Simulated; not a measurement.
# Sr4Re8, BLYP: a self-consistent calculation at fixed positions

Program: an electronic-structure code (development build), plane waves with its own PAW datasets. The cell is a known structure type with other elements put in, then strained and with its atoms displaced. It was generated, and needn't be a real material.

## Input

Lengths are in Å, energies in eV and positions fractional. Keys for the starting density, mixing and convergence are left out.

```yaml
crystal:
  lattice:
    - [5.771707, -0.060282, 0.035751]
    - [-2.938059, 4.990145, -0.035821]
    - [0.058393, -0.033845, 9.270674]
  atoms:
    - { symbol: Sr, position: [0.3475, 0.669571, 0.05841] }
    - { symbol: Sr, position: [0.664157, 0.322636, 0.560228] }
    - { symbol: Sr, position: [0.324458, 0.66626, 0.433897] }
    - { symbol: Sr, position: [0.66698, 0.327065, 0.939262] }
    - { symbol: Re, position: [0.833572, 0.681218, 0.266443] }
    - { symbol: Re, position: [0.172344, 0.793594, 0.755873] }
    - { symbol: Re, position: [0.331433, 0.149778, 0.250572] }
    - { symbol: Re, position: [0.169015, 0.330207, 0.738588] }
    - { symbol: Re, position: [0.83847, 0.191935, 0.25687] }
    - { symbol: Re, position: [0.663586, 0.808864, 0.741762] }
    - { symbol: Re, position: [0.998763, 0.963711, 0.004044] }
    - { symbol: Re, position: [0.996784, 0.016175, 0.492331] }
kpoints:
  mp_grid: { grid: [4, 4, 2], shift: [0.0, 0.0, 0.5] }
magnetization:
  spin_polarized: false
scf:
  occupations: { method: fermi_dirac }
  lower_state_search: "off"
hamiltonian:
  pseudopotentials: { kind: paw }
  xc: blyp
basis:
  ecutwfc: 420
```

## Result

- Free energy: -101361.8292 eV per cell, -8446.8191 eV per atom (its zero depends on the PAW datasets)
- Energy extrapolated to zero smearing: -101361.6327 eV per cell
- Valence electrons: 160
- k-points at the start of the run: 16
- Spin: not polarised

Electrons near each atom are the smooth valence density's integral over a sphere (radii in Å: Sr 1.40, Re 1.40). The spheres may overlap, only waves up to 11 Å⁻¹ are summed, and the values aren't ionic charges.

| Atom | Electrons |
|---|---|
| Sr 1 | 8.19 |
| Sr 2 | 8.21 |
| Sr 3 | 8.22 |
| Sr 4 | 8.18 |
| Re 5 | 13.53 |
| Re 6 | 13.47 |
| Re 7 | 13.50 |
| Re 8 | 13.50 |
| Re 9 | 13.48 |
| Re 10 | 13.47 |
| Re 11 | 13.41 |
| Re 12 | 13.54 |

Long-wave Fourier components of the smooth valence density, as its integral over the cell times exp(-iG·r), in electrons:

| h k l | d, Å | Re | Im |
|---|---|---|---|
| 0 0 1 | 9.270 | -3.15 | -1.19 |
| 1 -1 0 | 5.034 | 18.1 | -0.53 |
| 0 1 0 | 4.959 | 17.7 | 3.39 |
| 1 0 0 | 4.943 | 20.6 | -0.26 |
| 0 0 2 | 4.635 | -25.7 | 2.50 |
| 1 -1 1 | 4.450 | -13.4 | -4.84 |
| 1 -1 -1 | 4.397 | 11.4 | -3.57 |
| 0 1 -1 | 4.386 | 12.2 | 8.75 |
| 1 0 1 | 4.375 | 9.37 | -3.11 |
| 0 1 1 | 4.360 | -11.6 | -0.87 |
| 1 0 -1 | 4.349 | -12.1 | 0.54 |
| 1 -1 2 | 3.434 | 6.32 | -2.40 |
| 0 1 -2 | 3.398 | 6.71 | -0.87 |
| 1 0 2 | 3.393 | 0.36 | 3.43 |

This state isn't known to be the ground state.
